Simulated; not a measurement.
# Tl2P2EuF6HPt, PBE: a self-consistent calculation at fixed positions

Program: an electronic-structure code (development build), plane waves with its own PAW datasets. The cell is a stack of two films. It was generated, and needn't be a real material.

## Input

Lengths are in Å, energies in eV and positions fractional. Keys for the starting density, mixing and convergence are left out.

```yaml
crystal:
  lattice:
    - [4.775174, -0.033641, -0.043996]
    - [2.41672, -4.135134, -0.041761]
    - [-0.119599, 0.062033, 13.08285]
  atoms:
    - { symbol: Tl, position: [0.255739, 0.715408, 0.451966] }
    - { symbol: Tl, position: [0.550442, 0.027234, 0.284815] }
    - { symbol: P, position: [0.146353, 0.807553, 0.216877] }
    - { symbol: P, position: [0.563725, 0.07985, 0.465368] }
    - { symbol: Eu, position: [0.943942, 0.357242, 0.068371] }
    - { symbol: F, position: [0.958008, 0.627026, 0.926716] }
    - { symbol: F, position: [0.568709, 0.301802, 0.905138] }
    - { symbol: F, position: [0.376854, 0.959716, 0.91631] }
    - { symbol: F, position: [0.662814, 0.028977, 0.70839] }
    - { symbol: F, position: [0.990864, 0.243046, 0.699385] }
    - { symbol: F, position: [0.309366, 0.629197, 0.701443] }
    - { symbol: H, position: [0.325916, 0.265447, 0.813601] }
    - { symbol: Pt, position: [0.958955, 0.979822, 0.618397] }
kpoints:
  mp_grid: { grid: [5, 5, 2], shift: [0.5, 0.0, 0.0] }
magnetization:
  spin_polarized: false
scf:
  occupations: { method: fermi_dirac }
  lower_state_search: "off"
hamiltonian:
  pseudopotentials: { kind: paw }
  xc: pbe
basis:
  ecutwfc: 420
```

## Result

- Free energy: -50536.4274 eV per cell, -3887.4175 eV per atom (its zero depends on the PAW datasets)
- Energy extrapolated to zero smearing: -50535.8861 eV per cell
- Valence electrons: 114
- k-points at the start of the run: 26
- Spin: not polarised

Electrons near each atom are the smooth valence density's integral over a sphere (radii in Å: Tl 1.40, P 1.39, Eu 1.40, F 0.96, H 0.66, Pt 1.40). The spheres may overlap, only waves up to 11 Å⁻¹ are summed, and the values aren't ionic charges.

| Atom | Electrons |
|---|---|
| Tl 1 | 11.39 |
| Tl 2 | 11.41 |
| P 3 | 4.29 |
| P 4 | 4.54 |
| Eu 5 | 14.53 |
| F 6 | 6.56 |
| F 7 | 6.50 |
| F 8 | 6.49 |
| F 9 | 6.76 |
| F 10 | 6.85 |
| F 11 | 6.62 |
| H 12 | 0.26 |
| Pt 13 | 18.00 |

Long-wave Fourier components of the smooth valence density, as its integral over the cell times exp(-iG·r), in electrons:

| h k l | d, Å | Re | Im |
|---|---|---|---|
| 0 0 1 | 13.081 | -3.90 | 14.9 |
| 0 0 2 | 6.540 | 2.42 | -8.53 |
| 0 0 3 | 4.360 | 20.9 | 6.58 |
| 1 1 0 | 4.156 | 10.0 | 7.27 |
| 0 1 0 | 4.118 | 18.0 | -2.11 |
| 1 0 0 | 4.106 | 10.8 | -0.70 |
| 1 1 -1 | 3.984 | -16.5 | -30.7 |
| 0 1 -1 | 3.938 | -21.0 | -18.5 |
| 1 1 1 | 3.937 | -27.6 | -1.94 |
| 1 0 -1 | 3.930 | 4.15 | -1.20 |
| 0 1 1 | 3.917 | -17.1 | -9.98 |
| 1 0 1 | 3.905 | 0.08 | 15.8 |
| 1 1 -2 | 3.541 | 10.2 | 5.64 |
| 0 1 -2 | 3.499 | -4.86 | 7.46 |

This state isn't known to be the ground state.
